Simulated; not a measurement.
# Sn4Pd4Sm4, r2SCAN: a self-consistent calculation at fixed positions

Program: an electronic-structure code (development build), plane waves with its own PAW datasets. The cell is a slab in vacuum. It was generated, and needn't be a real material.

## Input

Lengths are in Å, energies in eV and positions fractional. Keys for the starting density, mixing and convergence are left out.

```yaml
crystal:
  lattice:
    - [7.946935, 0.0, 0.0]
    - [0.240767, 7.263615, 0.0]
    - [0.0, 0.0, 19.42737272]
  atoms:
    - { symbol: Sn, position: [0.420906, 0.28669, 0.54104524] }
    - { symbol: Sn, position: [0.914345, 0.209829, 0.437527] }
    - { symbol: Sn, position: [0.10872, 0.792858, 0.56247301] }
    - { symbol: Sn, position: [0.593861, 0.696713, 0.44801036] }
    - { symbol: Pd, position: [0.098839, 0.178593, 0.55635795] }
    - { symbol: Pd, position: [0.602686, 0.263393, 0.4396063] }
    - { symbol: Pd, position: [0.415191, 0.690038, 0.55335373] }
    - { symbol: Pd, position: [0.897454, 0.786877, 0.44677689] }
    - { symbol: Sm, position: [0.707423, 0.983036, 0.55939747] }
    - { symbol: Sm, position: [0.204189, 0.51486, 0.43868138] }
    - { symbol: Sm, position: [0.802292, 0.488239, 0.55364179] }
    - { symbol: Sm, position: [0.289206, 0.991173, 0.43938178] }
kpoints:
  mp_grid: { grid: [3, 3, 1], shift: [0.5, 0.5, 0.0] }
magnetization:
  spin_polarized: false
scf:
  occupations: { method: methfessel_paxton, width: 0.1195 }
hamiltonian:
  pseudopotentials: { kind: paw }
  xc: r2scan
efield:
  axis: 3
  dipole_correction: true
basis:
  ecutwfc: 500
```

## Result

- Free energy: -85111.3504 eV per cell, -7092.6125 eV per atom (its zero depends on the PAW datasets)
- Energy extrapolated to zero smearing: -85111.3611 eV per cell
- Valence electrons: 192
- k-points at the start of the run: 5
- Spin: not polarised

Electrons near each atom are the smooth valence density's integral over a sphere (radii in Å: Sn 1.40, Pd 1.40, Sm 1.40). The spheres may overlap, only waves up to 11 Å⁻¹ are summed, and the values aren't ionic charges.

| Atom | Electrons |
|---|---|
| Sn 1 | 12.45 |
| Sn 2 | 12.37 |
| Sn 3 | 12.36 |
| Sn 4 | 12.47 |
| Pd 5 | 17.27 |
| Pd 6 | 17.42 |
| Pd 7 | 17.43 |
| Pd 8 | 17.34 |
| Sm 9 | 13.70 |
| Sm 10 | 13.71 |
| Sm 11 | 13.72 |
| Sm 12 | 13.72 |

Long-wave Fourier components of the smooth valence density, as the integral over the cell of the density times exp(-iG·r), in electrons:

| h k l | d, Å | Re | Im |
|---|---|---|---|
| 0 0 1 | 19.427 | -177 | -2.14 |
| 0 0 2 | 9.714 | 137 | 3.39 |
| 1 0 0 | 7.943 | -0.33 | 1.13 |
| 1 0 1 | 7.352 | 4.36 | -0.55 |
| 1 0 -1 | 7.352 | -2.61 | -1.75 |
| 0 1 0 | 7.264 | 3.02 | 2.23 |
| 0 1 1 | 6.804 | -4.92 | -1.23 |
| 0 1 -1 | 6.804 | 0.05 | -3.03 |
| 0 0 3 | 6.476 | -82.0 | -3.25 |
| 1 0 2 | 6.149 | -8.87 | 0.33 |
| 1 0 -2 | 6.149 | 4.33 | 1.98 |
| 0 1 2 | 5.817 | 4.76 | 0.41 |
| 0 1 -2 | 5.817 | -2.99 | 3.27 |
| 1 1 0 | 5.451 | 12.9 | -0.98 |

This state isn't known to be the ground state. Spin polarisation was switched off, and a magnetic state may lie much lower.
